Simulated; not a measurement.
# Sr2Co2I2, r2SCAN +U: a self-consistent calculation at fixed positions

Program: an electronic-structure code (development build), plane waves with its own PAW datasets. The cell is a known structure type with other elements put in, then strained and with its atoms displaced. It was generated, and needn't be a real material.

## Input

Lengths are in Å, energies in eV and positions fractional. Keys for the starting density, mixing and convergence are left out.

```yaml
crystal:
  lattice:
    - [4.341213, -0.005299, -0.015112]
    - [-0.005299, 4.342057, -0.004175]
    - [-0.029215, -0.008072, 8.404529]
  atoms:
    - { symbol: Sr, position: [0.012917, 0.460522, 0.190666] }
    - { symbol: Sr, position: [0.516314, 0.032208, 0.7703] }
    - { symbol: Co, position: [0.040874, 0.001811, 0.01136] }
    - { symbol: Co, position: [0.451159, 0.443134, 0.97188] }
    - { symbol: I, position: [0.008965, 0.49511, 0.659483] }
    - { symbol: I, position: [0.49295, 0.987477, 0.304252] }
kpoints:
  mp_grid: { grid: [4, 4, 2], shift: [0.5, 0.0, 0.5] }
magnetization:
  spin_polarized: false
scf:
  occupations: { method: fermi_dirac }
  lower_state_search: "off"
hamiltonian:
  pseudopotentials: { kind: paw }
  xc: r2scan
  hubbard: { projectors: atomic, sites: [{ species: Co, l: d, u_eff: 6.99 }] }
basis:
  ecutwfc: 500
```

## Result

- Free energy: -32421.8253 eV per cell, -5403.6375 eV per atom (its zero depends on the PAW datasets)
- Energy extrapolated to zero smearing: -32421.8087 eV per cell
- Valence electrons: 88
- k-points at the start of the run: 16
- Spin: not polarised

Electrons near each atom are the smooth valence density's integral over a sphere (radii in Å: Sr 1.40, Co 1.39, I 1.40). The spheres may overlap, only waves up to 11 Å⁻¹ are summed, and the values aren't ionic charges.

| Atom | Electrons |
|---|---|
| Sr 1 | 8.28 |
| Sr 2 | 8.22 |
| Co 3 | 16.44 |
| Co 4 | 16.46 |
| I 5 | 15.22 |
| I 6 | 15.21 |

Eigenvalues of the Hubbard occupation matrices (for one spin):

- Co 3 3d: 0.06 0.97 0.97 0.98 0.99
- Co 4 3d: 0.06 0.97 0.97 0.98 0.99

Long-wave Fourier components of the smooth valence density, as its integral over the cell times exp(-iG·r), in electrons:

| h k l | d, Å | Re | Im |
|---|---|---|---|
| 0 0 1 | 8.404 | 22.9 | 0.67 |
| 0 1 0 | 4.342 | 0.95 | -7.64 |
| 1 0 0 | 4.341 | 0.24 | -9.31 |
| 0 0 2 | 4.202 | 1.84 | -3.26 |
| 1 0 -1 | 3.868 | -0.17 | -14.3 |
| 0 1 -1 | 3.861 | 0.31 | 7.98 |
| 0 1 1 | 3.855 | 4.09 | -19.7 |
| 1 0 1 | 3.846 | -1.22 | -0.31 |
| 1 -1 0 | 3.074 | -4.63 | -1.44 |
| 1 1 0 | 3.066 | -7.39 | 4.08 |
| 1 0 -2 | 3.030 | 5.31 | 19.6 |
| 0 1 -2 | 3.022 | -3.48 | -17.1 |
| 0 1 2 | 3.017 | -3.17 | 11.0 |
| 1 0 2 | 3.009 | 5.71 | -32.3 |

A later search on this cell and these settings reached a state 17 meV per atom lower, so the state above isn't the ground state.
